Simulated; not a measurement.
# Na4Mg2Sb2, HSE06: a self-consistent calculation at fixed positions

Program: an electronic-structure code (development build), plane waves with its own PAW datasets. The cell is a known structure type with other elements put in, at an estimated volume. It was generated, and needn't be a real material.

## Input

Lengths are in Å, energies in eV and positions fractional. Keys for the starting density, mixing and convergence are left out.

```yaml
crystal:
  lattice:
    - [5.03836, 0.0, 0.0]
    - [-2.51918, 4.363348, 0.0]
    - [0.0, 0.0, 10.028407]
  atoms:
    - { symbol: Na, position: [0.3333, 0.6667, 0.5808] }
    - { symbol: Na, position: [0.6666, 0.3333, 0.0808] }
    - { symbol: Na, position: [0.3333, 0.6667, 0.9192] }
    - { symbol: Na, position: [0.6667, 0.3334, 0.4192] }
    - { symbol: Mg, position: [0.0, 0.0, 0.25] }
    - { symbol: Mg, position: [0.0, 0.0, 0.75] }
    - { symbol: Sb, position: [0.3333, 0.6667, 0.25] }
    - { symbol: Sb, position: [0.6666, 0.3333, 0.75] }
kpoints:
  mp_grid: { grid: [3, 3, 1], shift: [0, 0, 0] }
magnetization:
  spin_polarized: false
scf:
  occupations: { method: fermi_dirac }
hamiltonian:
  pseudopotentials: { kind: paw }
  xc: hse06
basis:
  ecutwfc: 420
```

## Result

The hybrid ran on the mesh above. Its free energy and density were then corrected to a 4×4×2 mesh, by adding the change that a PBE run showed between the two meshes.

- Free energy: -22774.3630 eV per cell, -2846.7954 eV per atom (its zero depends on the PAW datasets)
- Valence electrons: 86
- k-points at the start of the run: 5
- Spin: not polarised

Electrons near each atom are the smooth valence density's integral over a sphere (radii in Å: Na 1.40, Mg 1.40, Sb 1.40). The spheres may overlap, only waves up to 11 Å⁻¹ are summed, and the values aren't ionic charges.

| Atom | Electrons |
|---|---|
| Na 1 | 8.25 |
| Na 2 | 8.25 |
| Na 3 | 8.25 |
| Na 4 | 8.25 |
| Mg 5 | 8.84 |
| Mg 6 | 8.84 |
| Sb 7 | 13.17 |
| Sb 8 | 13.17 |

Long-wave Fourier components of the smooth valence density, as its integral over the cell times exp(-iG·r), in electrons:

| h k l | d, Å | Re | Im |
|---|---|---|---|
| 0 0 2 | 5.014 | -24.9 | 0.00 |
| 0 1 0 | 4.363 | -10.2 | 0.00 |
| 1 0 0 | 4.363 | -10.2 | -0.01 |
| 1 -1 0 | 4.363 | -10.2 | -0.01 |
| 0 1 1 | 4.001 | 6.63 | 0.00 |
| 0 1 -1 | 4.001 | -6.62 | 0.00 |
| 1 0 1 | 4.001 | -6.63 | -0.01 |
| 1 0 -1 | 4.001 | 6.62 | 0.00 |
| 1 -1 1 | 4.001 | 6.63 | 0.00 |
| 1 -1 -1 | 4.001 | -6.63 | 0.00 |
| 0 1 2 | 3.292 | -12.3 | 0.00 |
| 0 1 -2 | 3.292 | -12.2 | 0.00 |
| 1 0 2 | 3.292 | -12.2 | 0.01 |
| 1 0 -2 | 3.292 | -12.2 | 0.00 |

This state isn't known to be the ground state.
